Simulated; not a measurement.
# HoGa3, a composed functional: a self-consistent calculation at fixed positions

Program: an electronic-structure code (development build), plane waves with its own PAW datasets. The cell is a known structure type with other elements put in, at an estimated volume. It was generated, and needn't be a real material.

## Input

Lengths are in Å, energies in eV and positions fractional. Keys for the starting density, mixing and convergence are left out.

```yaml
crystal:
  lattice:
    - [4.186815, 0.0, 0.0]
    - [0.0, 4.186815, 0.0]
    - [0.0, 0.0, 4.186815]
  atoms:
    - { symbol: Ho, position: [0.0, 0.0, 0.0] }
    - { symbol: Ga, position: [0.0, 0.5, 0.5] }
    - { symbol: Ga, position: [0.5, 0.0, 0.5] }
    - { symbol: Ga, position: [0.5, 0.5, 0.0] }
kpoints:
  mp_grid: { grid: [4, 4, 4], shift: [0.0, 0.0, 0.0] }
magnetization:
  spin_polarized: false
scf:
  occupations: { method: fermi_dirac }
  lower_state_search: "off"
hamiltonian:
  pseudopotentials: { kind: paw }
  xc:
    exchange: { pbe: { weight: 1.0, kappa: 1.018, mu: 0.2322 } }
    correlation: lyp
basis:
  ecutwfc: 420
```

## Result

- Free energy: -22704.5205 eV per cell, -5676.1301 eV per atom (its zero depends on the PAW datasets)
- Energy extrapolated to zero smearing: -22704.2048 eV per cell
- Valence electrons: 60
- k-points at the start of the run: 10
- Spin: not polarised

Electrons near each atom are the smooth valence density's integral over a sphere (radii in Å: Ho 1.40, Ga 1.40). The spheres may overlap, only waves up to 11 Å⁻¹ are summed, and the values aren't ionic charges.

| Atom | Electrons |
|---|---|
| Ho 1 | 19.14 |
| Ga 2 | 12.05 |
| Ga 3 | 12.05 |
| Ga 4 | 12.05 |

Long-wave Fourier components of the smooth valence density, as its integral over the cell times exp(-iG·r), in electrons:

| h k l | d, Å | Re | Im |
|---|---|---|---|
| 0 0 1 | 4.187 | 5.82 | 0.00 |
| 0 1 0 | 4.187 | 5.82 | 0.00 |
| 1 0 0 | 4.187 | 5.82 | 0.00 |
| 0 1 1 | 2.961 | 4.36 | 0.00 |
| 0 1 -1 | 2.961 | 4.36 | 0.00 |
| 1 0 1 | 2.961 | 4.36 | 0.00 |
| 1 0 -1 | 2.961 | 4.36 | 0.00 |
| 1 1 0 | 2.961 | 4.36 | 0.00 |
| 1 -1 0 | 2.961 | 4.36 | 0.00 |
| 1 1 1 | 2.417 | 35.3 | 0.00 |
| 1 1 -1 | 2.417 | 35.3 | 0.00 |
| 1 -1 1 | 2.417 | 35.3 | 0.00 |
| 1 -1 -1 | 2.417 | 35.3 | 0.00 |
| 0 0 2 | 2.093 | 31.4 | 0.00 |

This state isn't known to be the ground state.
